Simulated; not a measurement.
# Ta4O10, RPBE: a self-consistent calculation at fixed positions

Program: an electronic-structure code (development build), plane waves with its own PAW datasets. The cell is strained, with displaced atoms. It was generated, and needn't be a real material.

## Input

Lengths are in Å, energies in eV and positions fractional. Keys for the starting density, mixing and convergence are left out.

```yaml
crystal:
  lattice:
    - [6.21112339, 2.41399491, -0.05485181]
    - [6.26568503, -2.5577176, -0.01918152]
    - [1.36010886, 0.02406048, -5.52365056]
  atoms:
    - { symbol: Ta, position: [0.39201535, 0.88161956, 0.73229158] }
    - { symbol: Ta, position: [0.10164178, 0.61816901, 0.78350654] }
    - { symbol: Ta, position: [0.60559348, 0.11762354, 0.27159754] }
    - { symbol: Ta, position: [0.88119117, 0.3871676, 0.26246505] }
    - { symbol: O, position: [0.09060429, 0.89195727, 0.7600154] }
    - { symbol: O, position: [0.90337072, 0.09515252, 0.25340181] }
    - { symbol: O, position: [0.42869251, 0.34692369, 0.99964588] }
    - { symbol: O, position: [0.67246789, 0.53886962, 0.50205902] }
    - { symbol: O, position: [0.55174113, 0.6778945, 0.98019283] }
    - { symbol: O, position: [0.3369793, 0.44538171, 0.50820308] }
    - { symbol: O, position: [0.7376441, 0.8516259, 0.65609247] }
    - { symbol: O, position: [0.11219014, 0.28402272, 0.87052629] }
    - { symbol: O, position: [0.26409643, 0.13646763, 0.37310621] }
    - { symbol: O, position: [0.86402512, 0.72924711, 0.1581379] }
kpoints:
  mp_grid: { grid: [4, 4, 3], shift: [0.0, 0.5, 0.0] }
magnetization:
  spin_polarized: false
scf:
  occupations: { method: fermi_dirac }
  lower_state_search: "off"
hamiltonian:
  pseudopotentials: { kind: paw }
  xc: rpbe
basis:
  ecutwfc: 420
```

## Result

- Free energy: -45482.4520 eV per cell, -3248.7466 eV per atom (its zero depends on the PAW datasets)
- Energy extrapolated to zero smearing: -45482.4520 eV per cell
- Valence electrons: 112
- k-points at the start of the run: 24
- Spin: not polarised

Electrons near each atom are the smooth valence density's integral over a sphere (radii in Å: Ta 1.40, O 0.95). The spheres may overlap, only waves up to 11 Å⁻¹ are summed, and the values aren't ionic charges.

| Atom | Electrons |
|---|---|
| Ta 1 | 12.31 |
| Ta 2 | 12.36 |
| Ta 3 | 11.91 |
| Ta 4 | 12.71 |
| O 5 | 5.93 |
| O 6 | 5.88 |
| O 7 | 5.84 |
| O 8 | 6.11 |
| O 9 | 5.95 |
| O 10 | 5.82 |
| O 11 | 5.81 |
| O 12 | 5.73 |
| O 13 | 5.82 |
| O 14 | 5.77 |

Long-wave Fourier components of the smooth valence density, as its integral over the cell times exp(-iG·r), in electrons:

| h k l | d, Å | Re | Im |
|---|---|---|---|
| 1 1 0 | 6.047 | -9.72 | 0.01 |
| 0 0 1 | 5.515 | -1.02 | 1.00 |
| 1 1 1 | 4.687 | -0.12 | 1.91 |
| 0 1 0 | 4.639 | -2.41 | 0.77 |
| 1 0 0 | 4.557 | 0.24 | 0.81 |
| 1 0 1 | 3.711 | 26.0 | -2.15 |
| 0 1 1 | 3.700 | -27.9 | 1.80 |
| 1 1 -1 | 3.654 | -0.53 | 2.26 |
| 0 1 -1 | 3.417 | 21.7 | 2.94 |
| 1 0 -1 | 3.344 | -18.1 | -1.57 |
| 1 2 0 | 3.171 | 2.20 | -0.61 |
| 2 1 0 | 3.093 | 3.63 | 0.02 |
| 2 2 0 | 3.024 | -26.1 | 0.39 |
| 1 2 1 | 2.997 | 19.3 | -1.04 |

This state isn't known to be the ground state.
